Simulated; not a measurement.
# Nd2Ti2S2O5, a composed functional: a self-consistent calculation at fixed positions

Program: an electronic-structure code (development build), plane waves with its own PAW datasets. The cell is a slab in vacuum. It was generated, and needn't be a real material.

## Input

Lengths are in Å, energies in eV and positions fractional. Keys for the starting density, mixing and convergence are left out.

```yaml
crystal:
  lattice:
    - [3.764035, 0.0, 0.0]
    - [1.405061, -11.4873, 0.0]
    - [0.0, 0.0, 20.00651833]
  atoms:
    - { symbol: Nd, position: [0.35269, 0.319079, 0.44018708] }
    - { symbol: Nd, position: [0.68804, 0.620528, 0.56428279] }
    - { symbol: Ti, position: [0.088311, 0.819439, 0.49047833] }
    - { symbol: Ti, position: [0.952711, 0.126084, 0.51461737] }
    - { symbol: S, position: [0.210609, 0.573569, 0.4640365] }
    - { symbol: S, position: [0.814437, 0.378714, 0.5380786] }
    - { symbol: O, position: [0.637664, 0.777968, 0.48253234] }
    - { symbol: O, position: [0.134027, 0.760303, 0.57513847] }
    - { symbol: O, position: [0.427376, 0.162051, 0.51943694] }
    - { symbol: O, position: [0.91682, 0.182816, 0.42486153] }
    - { symbol: O, position: [0.029039, 0.966775, 0.50256067] }
kpoints:
  mp_grid: { grid: [5, 2, 1], shift: [0.5, 0.5, 0.0] }
magnetization:
  spin_polarized: false
scf:
  occupations: { method: cold, width: 0.0736 }
  lower_state_search: "off"
hamiltonian:
  pseudopotentials: { kind: paw }
  xc: { exchange: rpbe, correlation: lyp }
efield:
  axis: 3
  dipole_correction: true
basis:
  ecutwfc: 420
```

## Result

- Free energy: -24353.3911 eV per cell, -2213.9446 eV per atom (its zero depends on the PAW datasets)
- Energy extrapolated to zero smearing: -24353.3725 eV per cell
- Valence electrons: 94
- k-points at the start of the run: 5
- Spin: not polarised

Electrons near each atom are the smooth valence density's integral over a sphere (radii in Å: Nd 1.40, Ti 1.40, S 1.32, O 0.95). The spheres may overlap, only waves up to 11 Å⁻¹ are summed, and the values aren't ionic charges.

| Atom | Electrons |
|---|---|
| Nd 1 | 11.54 |
| Nd 2 | 11.54 |
| Ti 3 | 12.34 |
| Ti 4 | 11.72 |
| S 5 | 5.32 |
| S 6 | 5.35 |
| O 7 | 5.73 |
| O 8 | 5.67 |
| O 9 | 5.73 |
| O 10 | 5.62 |
| O 11 | 5.81 |

Long-wave Fourier components of the smooth valence density, as the integral over the cell of the density times exp(-iG·r), in electrons:

| h k l | d, Å | Re | Im |
|---|---|---|---|
| 0 0 1 | 20.006 | -88.9 | 0.97 |
| 0 1 0 | 11.487 | 1.41 | 0.52 |
| 0 0 2 | 10.003 | 75.0 | -1.68 |
| 0 1 1 | 9.962 | -11.2 | -2.27 |
| 0 1 -1 | 9.962 | 6.13 | 0.97 |
| 0 1 2 | 7.544 | 20.0 | 3.66 |
| 0 1 -2 | 7.544 | -9.10 | -1.61 |
| 0 0 3 | 6.669 | -55.9 | 2.00 |
| 0 1 3 | 5.767 | -25.4 | -4.23 |
| 0 1 -3 | 5.767 | 6.61 | 1.05 |
| 0 2 0 | 5.744 | -21.9 | -8.21 |
| 0 2 1 | 5.521 | 24.8 | 9.30 |
| 0 2 -1 | 5.521 | 15.6 | 5.57 |
| 0 0 4 | 5.002 | 36.0 | -1.93 |

This state isn't known to be the ground state. Spin polarisation was switched off, and a magnetic state may lie much lower.
